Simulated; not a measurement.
# Ba2MnTeO6, PBE: a self-consistent calculation at fixed positions

Program: an electronic-structure code (development build), plane waves with its own PAW datasets. The cell is strained, with displaced atoms. It was generated, and needn't be a real material.

## Input

Lengths are in Å, energies in eV and positions fractional. Keys for the starting density, mixing and convergence are left out.

```yaml
crystal:
  lattice:
    - [0.20452, 4.09266, 4.240326]
    - [4.117312, 0.124154, 4.320692]
    - [4.162926, 4.218641, 0.07854]
  atoms:
    - { symbol: Ba, position: [0.25665, 0.239299, 0.249284] }
    - { symbol: Ba, position: [0.766655, 0.744519, 0.753963] }
    - { symbol: Mn, position: [0.995594, 0.000849, 0.012915] }
    - { symbol: Te, position: [0.503204, 0.497246, 0.513366] }
    - { symbol: O, position: [0.743246, 0.267132, 0.262631] }
    - { symbol: O, position: [0.256569, 0.73582, 0.273071] }
    - { symbol: O, position: [0.260724, 0.724091, 0.744357] }
    - { symbol: O, position: [0.748958, 0.274047, 0.719456] }
    - { symbol: O, position: [0.267312, 0.266471, 0.737387] }
    - { symbol: O, position: [0.727097, 0.734841, 0.268678] }
kpoints:
  mp_grid: { grid: [4, 4, 4], shift: [0.0, 0.0, 0.0] }
magnetization:
  spin_polarized: false
scf:
  occupations: { method: fermi_dirac, width: 0.022 }
hamiltonian:
  pseudopotentials: { kind: paw }
  xc: pbe
basis:
  ecutwfc: 420
```

## Result

- Free energy: -26183.8444 eV per cell, -2618.3844 eV per atom (its zero depends on the PAW datasets)
- Energy extrapolated to zero smearing: -26183.8284 eV per cell
- Valence electrons: 87
- k-points at the start of the run: 36
- Spin: not polarised

Electrons near each atom are the smooth valence density's integral over a sphere (radii in Å: Ba 1.40, Mn 1.40, Te 1.40, O 0.95). The spheres may overlap, only waves up to 11 Å⁻¹ are summed, and the values aren't ionic charges.

| Atom | Electrons |
|---|---|
| Ba 1 | 7.39 |
| Ba 2 | 7.40 |
| Mn 3 | 14.20 |
| Te 4 | 15.43 |
| O 5 | 5.72 |
| O 6 | 5.69 |
| O 7 | 5.78 |
| O 8 | 5.77 |
| O 9 | 5.69 |
| O 10 | 5.71 |

Long-wave Fourier components of the smooth valence density, as the integral over the cell of the density times exp(-iG·r), in electrons:

| h k l | d, Å | Re | Im |
|---|---|---|---|
| 1 1 1 | 4.918 | -4.15 | 0.35 |
| 0 0 1 | 4.797 | -2.97 | -0.04 |
| 0 1 0 | 4.717 | -3.25 | -0.25 |
| 1 0 0 | 4.597 | -1.39 | 0.53 |
| 1 1 0 | 4.239 | 23.2 | 0.00 |
| 1 0 1 | 4.088 | 23.1 | -1.35 |
| 0 1 1 | 4.030 | 23.0 | -2.59 |
| 1 2 1 | 2.978 | 17.6 | -1.78 |
| 1 1 2 | 2.962 | 17.2 | -3.24 |
| 0 1 -1 | 2.946 | 17.3 | 2.88 |
| 2 1 1 | 2.939 | 17.0 | -1.87 |
| 1 0 -1 | 2.866 | 16.4 | 0.52 |
| 1 -1 0 | 2.785 | 15.9 | -0.31 |
| 2 2 1 | 2.577 | 3.19 | 0.37 |

This state isn't known to be the ground state. Spin polarisation was switched off, and a magnetic state may lie much lower.
